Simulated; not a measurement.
# BiNi2Li3S6, a composed functional: a self-consistent calculation at fixed positions

Program: an electronic-structure code (development build), plane waves with its own PAW datasets. The cell is a known structure type with other elements put in, then strained and with its atoms displaced. It was generated, and needn't be a real material.

## Input

Lengths are in Å, energies in eV and positions fractional. Keys for the starting density, mixing and convergence are left out.

```yaml
crystal:
  lattice:
    - [3.264257, 5.452862, 0.270966]
    - [2.943172, -5.267296, -0.264668]
    - [2.075998, -0.227809, -5.615014]
  atoms:
    - { symbol: Bi, position: [0.997057, 0.004175, 0.995128] }
    - { symbol: Ni, position: [0.330473, 0.674287, 0.998889] }
    - { symbol: Ni, position: [0.656915, 0.322831, 0.994809] }
    - { symbol: Li, position: [0.179839, 0.848144, 0.507037] }
    - { symbol: Li, position: [0.83999, 0.16118, 0.497636] }
    - { symbol: Li, position: [0.498441, 0.514817, 0.494211] }
    - { symbol: S, position: [0.773348, 0.779137, 0.766542] }
    - { symbol: S, position: [0.23282, 0.250129, 0.226308] }
    - { symbol: S, position: [0.410768, 0.078425, 0.773254] }
    - { symbol: S, position: [0.905859, 0.580963, 0.220732] }
    - { symbol: S, position: [0.586091, 0.910161, 0.242556] }
    - { symbol: S, position: [0.090229, 0.407489, 0.778775] }
kpoints:
  mp_grid: { grid: [4, 4, 3], shift: [0.5, 0.5, 0.5] }
magnetization:
  spin_polarized: false
scf:
  occupations: { method: fermi_dirac }
  lower_state_search: "off"
hamiltonian:
  pseudopotentials: { kind: paw }
  xc: { exchange: { slater: 0.73, pbe: 0.27 }, correlation: pbe }
basis:
  ecutwfc: 420
```

## Result

- Free energy: -29438.6250 eV per cell, -2453.2188 eV per atom (its zero depends on the PAW datasets)
- Energy extrapolated to zero smearing: -29438.4889 eV per cell
- Valence electrons: 96
- k-points at the start of the run: 24
- Spin: not polarised

Electrons near each atom are the smooth valence density's integral over a sphere (radii in Å: Bi 1.40, Ni 1.38, Li 1.40, S 1.32). The spheres may overlap, only waves up to 11 Å⁻¹ are summed, and the values aren't ionic charges.

| Atom | Electrons |
|---|---|
| Bi 1 | 13.51 |
| Ni 2 | 17.67 |
| Ni 3 | 17.54 |
| Li 4 | 2.82 |
| Li 5 | 2.98 |
| Li 6 | 2.92 |
| S 7 | 5.49 |
| S 8 | 5.43 |
| S 9 | 5.39 |
| S 10 | 5.42 |
| S 11 | 5.36 |
| S 12 | 5.56 |

Long-wave Fourier components of the smooth valence density, as its integral over the cell times exp(-iG·r), in electrons:

| h k l | d, Å | Re | Im |
|---|---|---|---|
| 0 0 1 | 5.596 | 41.2 | 0.97 |
| 1 -1 0 | 5.332 | -4.41 | 1.22 |
| 1 0 0 | 5.307 | -4.15 | -0.60 |
| 0 1 0 | 4.915 | -1.90 | -0.37 |
| 0 1 1 | 4.546 | -3.57 | 0.28 |
| 1 0 1 | 4.505 | -4.23 | -0.28 |
| 1 -1 -1 | 4.072 | -6.82 | -0.54 |
| 1 -1 1 | 3.679 | -5.78 | -0.65 |
| 1 0 -1 | 3.418 | -5.66 | -0.92 |
| 0 1 -1 | 3.189 | -5.26 | -1.54 |
| 2 -1 0 | 3.163 | 31.6 | 2.67 |
| 1 1 1 | 3.051 | 26.2 | 2.64 |
| 1 -2 0 | 2.916 | 28.8 | 0.83 |
| 1 -2 -1 | 2.913 | 24.8 | 0.36 |

This state isn't known to be the ground state.
